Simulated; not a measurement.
# NCOH3, revPBE: a self-consistent calculation at fixed positions

Program: an electronic-structure code (development build), plane waves with its own PAW datasets. The system is an isolated atom, molecule or cluster in a periodic box.

## Input

Lengths are in Å, energies in eV and positions fractional. Keys for the starting density, mixing and convergence are left out.

```yaml
crystal:
  lattice:
    - [11.964364, 0.0, 0.0]
    - [0.0, 12.598748, 0.0]
    - [0.0, 0.0, 13.362655]
  atoms:
    - { symbol: "N", position: [0.513859839, 0.414827565, 0.456730404] }
    - { symbol: C, position: [0.526037141, 0.507762717, 0.522644421] }
    - { symbol: O, position: [0.556216903, 0.494555954, 0.608887008] }
    - { symbol: H, position: [0.563177118, 0.429178247, 0.391112992] }
    - { symbol: H, position: [0.436822882, 0.42219188, 0.431147273] }
    - { symbol: H, position: [0.51135443, 0.585172435, 0.497534065] }
kpoints:
  mp_grid: { grid: [1, 1, 1], shift: [0.0, 0.0, 0.0] }
magnetization:
  spin_polarized: false
scf:
  occupations: { method: fermi_dirac, width: 0.0215 }
  lower_state_search: "off"
hamiltonian:
  pseudopotentials: { kind: paw }
  xc: revpbe
basis:
  ecutwfc: 420
```

## Result

- Free energy: -1253.0136 eV per cell, -208.8356 eV per atom (its zero depends on the PAW datasets)
- Energy extrapolated to zero smearing: -1253.0136 eV per cell
- Valence electrons: 18
- k-points at the start of the run: 1
- Spin: not polarised

Electrons near each atom are the smooth valence density's integral over a sphere (radii in Å: N 1.02, C 1.06, O 0.95, H 0.66). The spheres may overlap, only waves up to 11 Å⁻¹ are summed, and the values aren't ionic charges.

| Atom | Electrons |
|---|---|
| N 1 | 5.42 |
| C 2 | 5.17 |
| O 3 | 5.91 |
| H 4 | 0.87 |
| H 5 | 1.03 |
| H 6 | 0.94 |

Long-wave Fourier components of the smooth valence density, as its integral over the cell times exp(-iG·r), in electrons:

| h k l | d, Å | Re | Im |
|---|---|---|---|
| 0 0 1 | 13.363 | -15.7 | 2.19 |
| 0 1 0 | 12.599 | -16.5 | -2.99 |
| 1 0 0 | 11.964 | -16.9 | 3.26 |
| 0 1 1 | 9.167 | 13.3 | 0.26 |
| 0 1 -1 | 9.167 | 15.2 | 5.09 |
| 1 0 1 | 8.914 | 13.6 | -4.60 |
| 1 0 -1 | 8.914 | 16.1 | -0.69 |
| 1 1 0 | 8.676 | 15.7 | -0.26 |
| 1 -1 0 | 8.676 | 15.2 | -5.93 |
| 1 1 1 | 7.277 | -11.5 | 2.10 |
| 1 1 -1 | 7.277 | -15.8 | -2.16 |
| 1 -1 1 | 7.277 | -12.9 | 7.27 |
| 1 -1 -1 | 7.277 | -13.6 | 2.84 |
| 0 0 2 | 6.681 | 10.0 | -2.80 |

This state isn't known to be the ground state.
